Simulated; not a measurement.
# Cr2Cu2O8, PBE +U: a self-consistent calculation at fixed positions

Program: an electronic-structure code (development build), plane waves with its own PAW datasets. The cell is a known structure type with other elements put in, at an estimated volume. It was generated, and needn't be a real material.

## Input

Lengths are in Å, energies in eV and positions fractional. Keys for the starting density, mixing and convergence are left out.

```yaml
crystal:
  lattice:
    - [4.69964691, 0.0, 0.0]
    - [-0.12181128, 4.74670829, 0.0]
    - [0.0, 0.0, 5.48603745]
  atoms:
    - { symbol: Cr, position: [0.0, 0.25, 0.1784] }
    - { symbol: Cr, position: [0.0, 0.75, 0.8216] }
    - { symbol: Cu, position: [0.5, 0.75, 0.302] }
    - { symbol: Cu, position: [0.5, 0.25, 0.698] }
    - { symbol: O, position: [0.189, 0.454, 0.901] }
    - { symbol: O, position: [0.811, 0.046, 0.901] }
    - { symbol: O, position: [0.811, 0.546, 0.099] }
    - { symbol: O, position: [0.189, 0.954, 0.099] }
    - { symbol: O, position: [0.25, 0.393, 0.36] }
    - { symbol: O, position: [0.75, 0.107, 0.36] }
    - { symbol: O, position: [0.75, 0.607, 0.64] }
    - { symbol: O, position: [0.25, 0.893, 0.64] }
kpoints:
  mp_grid: { grid: [4, 4, 4], shift: [0.0, 0.0, 0.5] }
magnetization:
  spin_polarized: true
scf:
  occupations: { method: fermi_dirac }
hamiltonian:
  pseudopotentials: { kind: paw }
  xc: pbe
  hubbard:
    projectors: all-electron-ortho-atomic
    sites:
      - { species: Cr, l: d, u_eff: 5.08 }
      - { species: Cu, l: d, u_eff: 3.56 }
total_charge: -1
basis:
  ecutwfc: 420
```

## Result

- Free energy: -24516.1949 eV per cell, -2043.0162 eV per atom (its zero depends on the PAW datasets)
- Energy extrapolated to zero smearing: -24516.1398 eV per cell
- Valence electrons: 115
- k-points at the start of the run: 20
- Spin: collinear
- Total spin moment of the cell: about -1.0 μB

Electrons near each atom are the smooth valence density's integral over a sphere (radii in Å: Cr 1.40, Cu 1.40, O 0.95). The spheres may overlap, only waves up to 11 Å⁻¹ are summed, and the values aren't ionic charges. The spin moments are the program's own, from other spheres that don't overlap.

| Atom | Electrons | Spin moment, μB |
|---|---|---|
| Cr 1 | 16.53 | 0.73 |
| Cr 2 | 16.53 | 0.73 |
| Cu 3 | 18.55 | -0.45 |
| Cu 4 | 18.55 | -0.45 |
| O 5 | 5.76 | -0.21 |
| O 6 | 5.76 | -0.21 |
| O 7 | 5.76 | -0.21 |
| O 8 | 5.76 | -0.21 |
| O 9 | 5.71 | -0.23 |
| O 10 | 5.71 | -0.23 |
| O 11 | 5.71 | -0.23 |
| O 12 | 5.71 | -0.23 |

Long-wave Fourier components of the smooth valence density, as its integral over the cell times exp(-iG·r), in electrons:

| h k l | d, Å | Re | Im |
|---|---|---|---|
| 0 0 1 | 5.486 | 3.24 | 0.00 |
| 1 0 0 | 4.698 | -2.62 | 0.00 |
| 0 1 1 | 3.590 | 4.98 | 0.00 |
| 0 1 -1 | 3.590 | -4.98 | 0.00 |
| 1 0 1 | 3.568 | 24.6 | 0.00 |
| 1 0 -1 | 3.568 | 24.6 | 0.00 |
| 1 -1 1 | 2.879 | 43.3 | 0.00 |
| 1 -1 -1 | 2.879 | -43.3 | 0.00 |
| 1 1 1 | 2.826 | -40.1 | 0.00 |
| 1 1 -1 | 2.826 | 40.1 | 0.00 |
| 0 0 2 | 2.743 | -30.7 | 0.00 |
| 0 1 2 | 2.375 | -14.7 | 0.00 |
| 0 1 -2 | 2.375 | 14.7 | 0.00 |
| 0 2 0 | 2.373 | -25.5 | 0.00 |

This state isn't known to be the ground state.
